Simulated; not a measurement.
# Zn4Ti2O8, PBEsol: a self-consistent calculation at fixed positions

Program: an electronic-structure code (development build), plane waves with its own PAW datasets. The cell is a known structure type with other elements put in, at an estimated volume. It was generated, and needn't be a real material.

## Input

Lengths are in Å, energies in eV and positions fractional. Keys for the starting density, mixing and convergence are left out.

```yaml
crystal:
  lattice:
    - [0.0, 4.30360836, 4.30360836]
    - [4.30360836, 0.0, 4.30360836]
    - [4.30360836, 4.30360836, 0.0]
  atoms:
    - { symbol: Zn, position: [0.5, 0.5, 0.5] }
    - { symbol: Zn, position: [0.0, 0.5, 0.5] }
    - { symbol: Zn, position: [0.5, 0.5, 0.0] }
    - { symbol: Zn, position: [0.5, 0.0, 0.5] }
    - { symbol: Ti, position: [0.875, 0.875, 0.875] }
    - { symbol: Ti, position: [0.125, 0.125, 0.125] }
    - { symbol: O, position: [0.25, 0.25, 0.25] }
    - { symbol: O, position: [0.25, 0.75, 0.75] }
    - { symbol: O, position: [0.25, 0.25, 0.75] }
    - { symbol: O, position: [0.75, 0.25, 0.75] }
    - { symbol: O, position: [0.75, 0.25, 0.25] }
    - { symbol: O, position: [0.75, 0.75, 0.75] }
    - { symbol: O, position: [0.25, 0.75, 0.25] }
    - { symbol: O, position: [0.75, 0.75, 0.25] }
kpoints:
  mp_grid: { grid: [4, 4, 4], shift: [0.0, 0.0, 0.0] }
magnetization:
  spin_polarized: false
scf:
  occupations: { method: fermi_dirac }
  lower_state_search: "off"
hamiltonian:
  pseudopotentials: { kind: paw }
  xc: pbesol
basis:
  ecutwfc: 420
```

## Result

- Free energy: -22567.1235 eV per cell, -1611.9374 eV per atom (its zero depends on the PAW datasets)
- Energy extrapolated to zero smearing: -22567.1235 eV per cell
- Valence electrons: 120
- k-points at the start of the run: 8
- Spin: not polarised

Electrons near each atom are the smooth valence density's integral over a sphere (radii in Å: Zn 1.40, Ti 1.40, O 0.95). The spheres may overlap, only waves up to 11 Å⁻¹ are summed, and the values aren't ionic charges.

| Atom | Electrons |
|---|---|
| Zn 1 | 11.42 |
| Zn 2 | 11.42 |
| Zn 3 | 11.42 |
| Zn 4 | 11.42 |
| Ti 5 | 12.04 |
| Ti 6 | 12.04 |
| O 7 | 5.69 |
| O 8 | 5.69 |
| O 9 | 5.69 |
| O 10 | 5.69 |
| O 11 | 5.69 |
| O 12 | 5.69 |
| O 13 | 5.69 |
| O 14 | 5.69 |

Long-wave Fourier components of the smooth valence density, as its integral over the cell times exp(-iG·r), in electrons:

| h k l | d, Å | Re | Im |
|---|---|---|---|
| 0 0 1 | 4.969 | -6.94 | 0.00 |
| 0 1 0 | 4.969 | -6.94 | 0.00 |
| 1 0 0 | 4.969 | -6.94 | 0.00 |
| 1 1 1 | 4.969 | 6.94 | 0.00 |
| 0 1 -1 | 3.043 | 14.4 | 0.00 |
| 1 0 -1 | 3.043 | 14.4 | 0.00 |
| 1 1 2 | 3.043 | -14.4 | 0.00 |
| 1 2 1 | 3.043 | -14.4 | 0.00 |
| 1 -1 0 | 3.043 | 14.4 | 0.00 |
| 2 1 1 | 3.043 | -14.4 | 0.00 |
| 0 1 2 | 2.595 | -24.6 | 0.00 |
| 0 2 1 | 2.595 | -24.6 | 0.00 |
| 1 0 2 | 2.595 | -24.6 | 0.00 |
| 1 1 -1 | 2.595 | 24.6 | 0.00 |

This state isn't known to be the ground state.
